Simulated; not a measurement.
# GaAs, PBE: a self-consistent calculation at fixed positions

Program: an electronic-structure code (development build), plane waves with its own PAW datasets. The cell matches entry 9008845 of the Crystallography Open Database, at 1.027 times its volume per atom.

## Input

Lengths are in Å, energies in eV and positions fractional. Keys for the starting density, mixing and convergence are left out.

```yaml
crystal:
  lattice:
    - [0.0, 2.852138, 2.852138]
    - [2.852138, 0.0, 2.852138]
    - [2.852138, 2.852138, 0.0]
  atoms:
    - { symbol: Ga, position: [0.0, 0.0, 0.0] }
    - { symbol: As, position: [0.25, 0.25, 0.25] }
kpoints:
  mp_grid: { grid: [6, 6, 6], shift: [0.0, 0.0, 0.0] }
magnetization:
  spin_polarized: false
scf:
  occupations: { method: fermi_dirac }
  lower_state_search: "off"
hamiltonian:
  pseudopotentials: { kind: paw }
  xc: pbe
basis:
  ecutwfc: 420
```

## Result

- Free energy: -8639.8320 eV per cell, -4319.9160 eV per atom (its zero depends on the PAW datasets)
- Energy extrapolated to zero smearing: -8639.8311 eV per cell
- Valence electrons: 28
- k-points at the start of the run: 16
- Spin: not polarised

Electrons near each atom are the smooth valence density's integral over a sphere (radii in Å: Ga 1.40, As 1.40). The spheres may overlap, only waves up to 11 Å⁻¹ are summed, and the values aren't ionic charges.

| Atom | Electrons |
|---|---|
| Ga 1 | 12.13 |
| As 2 | 14.23 |

Long-wave Fourier components of the smooth valence density, as its integral over the cell times exp(-iG·r), in electrons:

| h k l | d, Å | Re | Im |
|---|---|---|---|
| 0 0 1 | 3.293 | 9.51 | -10.7 |
| 0 1 0 | 3.293 | 9.51 | -10.7 |
| 1 0 0 | 3.293 | 9.51 | -10.7 |
| 1 1 1 | 3.293 | 9.51 | 10.7 |
| 0 1 1 | 2.852 | -0.92 | 0.00 |
| 1 0 1 | 2.852 | -0.92 | 0.00 |
| 1 1 0 | 2.852 | -0.92 | 0.00 |
| 0 1 -1 | 2.017 | 14.2 | 0.00 |
| 1 0 -1 | 2.017 | 14.2 | 0.00 |
| 1 1 2 | 2.017 | 14.2 | 0.00 |
| 1 2 1 | 2.017 | 14.2 | 0.00 |
| 1 -1 0 | 2.017 | 14.2 | 0.00 |
| 2 1 1 | 2.017 | 14.2 | 0.00 |
| 0 1 2 | 1.720 | 6.06 | 5.99 |

This state isn't known to be the ground state.
